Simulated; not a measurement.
# Cr4Sn7, PBE: a self-consistent calculation at fixed positions

Program: an electronic-structure code (development build), plane waves with its own PAW datasets. The cell is a crystal's, with a point defect. It was generated, and needn't be a real material.

## Input

Lengths are in Å, energies in eV and positions fractional. Keys for the starting density, mixing and convergence are left out.

```yaml
crystal:
  lattice:
    - [-0.023465, 5.492942, -0.103066]
    - [-0.128148, -2.921475, 9.273418]
    - [4.675389, 2.726025, -0.123313]
  atoms:
    - { symbol: Cr, position: [0.923031, 0.749736, 0.001559] }
    - { symbol: Cr, position: [0.090098, 0.247822, 0.056454] }
    - { symbol: Cr, position: [0.391877, 0.751777, 0.517774] }
    - { symbol: Cr, position: [0.09289, 0.226278, 0.574638] }
    - { symbol: Sn, position: [0.580081, 0.167222, 0.955612] }
    - { symbol: Sn, position: [0.429331, 0.849105, 0.997353] }
    - { symbol: Sn, position: [0.694123, 0.347929, 0.504282] }
    - { symbol: Sn, position: [0.813809, 0.651052, 0.523717] }
    - { symbol: Sn, position: [0.846526, 0.013303, 0.304018] }
    - { symbol: Sn, position: [0.145127, 0.014188, 0.695824] }
    - { symbol: Sn, position: [0.101348, 0.486795, 0.780112] }
kpoints:
  mp_grid: { grid: [4, 2, 4], shift: [0.5, 0.5, 0.5] }
magnetization:
  spin_polarized: false
scf:
  occupations: { method: fermi_dirac }
  lower_state_search: "off"
hamiltonian:
  pseudopotentials: { kind: paw }
  xc: pbe
basis:
  ecutwfc: 420
```

## Result

- Free energy: -55674.5928 eV per cell, -5061.3266 eV per atom (its zero depends on the PAW datasets)
- Energy extrapolated to zero smearing: -55674.3780 eV per cell
- Valence electrons: 154
- k-points at the start of the run: 16
- Spin: not polarised

Electrons near each atom are the smooth valence density's integral over a sphere (radii in Å: Cr 1.40, Sn 1.40). The spheres may overlap, only waves up to 11 Å⁻¹ are summed, and the values aren't ionic charges.

| Atom | Electrons |
|---|---|
| Cr 1 | 13.26 |
| Cr 2 | 13.45 |
| Cr 3 | 13.23 |
| Cr 4 | 13.65 |
| Sn 5 | 12.38 |
| Sn 6 | 12.31 |
| Sn 7 | 12.33 |
| Sn 8 | 12.27 |
| Sn 9 | 12.42 |
| Sn 10 | 12.42 |
| Sn 11 | 12.26 |

Long-wave Fourier components of the smooth valence density, as its integral over the cell times exp(-iG·r), in electrons:

| h k l | d, Å | Re | Im |
|---|---|---|---|
| 0 1 0 | 9.214 | 14.2 | -3.96 |
| 0 0 1 | 4.685 | -4.90 | 18.1 |
| 1 -1 0 | 4.625 | -2.36 | 7.16 |
| 1 -1 1 | 4.624 | -1.06 | -6.93 |
| 0 2 0 | 4.607 | -30.1 | -4.62 |
| 1 0 0 | 4.587 | 23.5 | -0.03 |
| 1 0 1 | 4.518 | 19.0 | -1.71 |
| 0 1 -1 | 4.229 | 10.4 | 8.68 |
| 0 1 1 | 4.125 | 14.6 | -8.94 |
| 1 -2 1 | 3.831 | -2.37 | -6.78 |
| 1 -2 0 | 3.793 | 0.02 | 12.4 |
| 1 1 0 | 3.730 | -7.14 | -17.9 |
| 1 1 1 | 3.657 | -9.86 | 13.9 |
| 0 2 -1 | 3.337 | -9.36 | -0.41 |

This state isn't known to be the ground state.
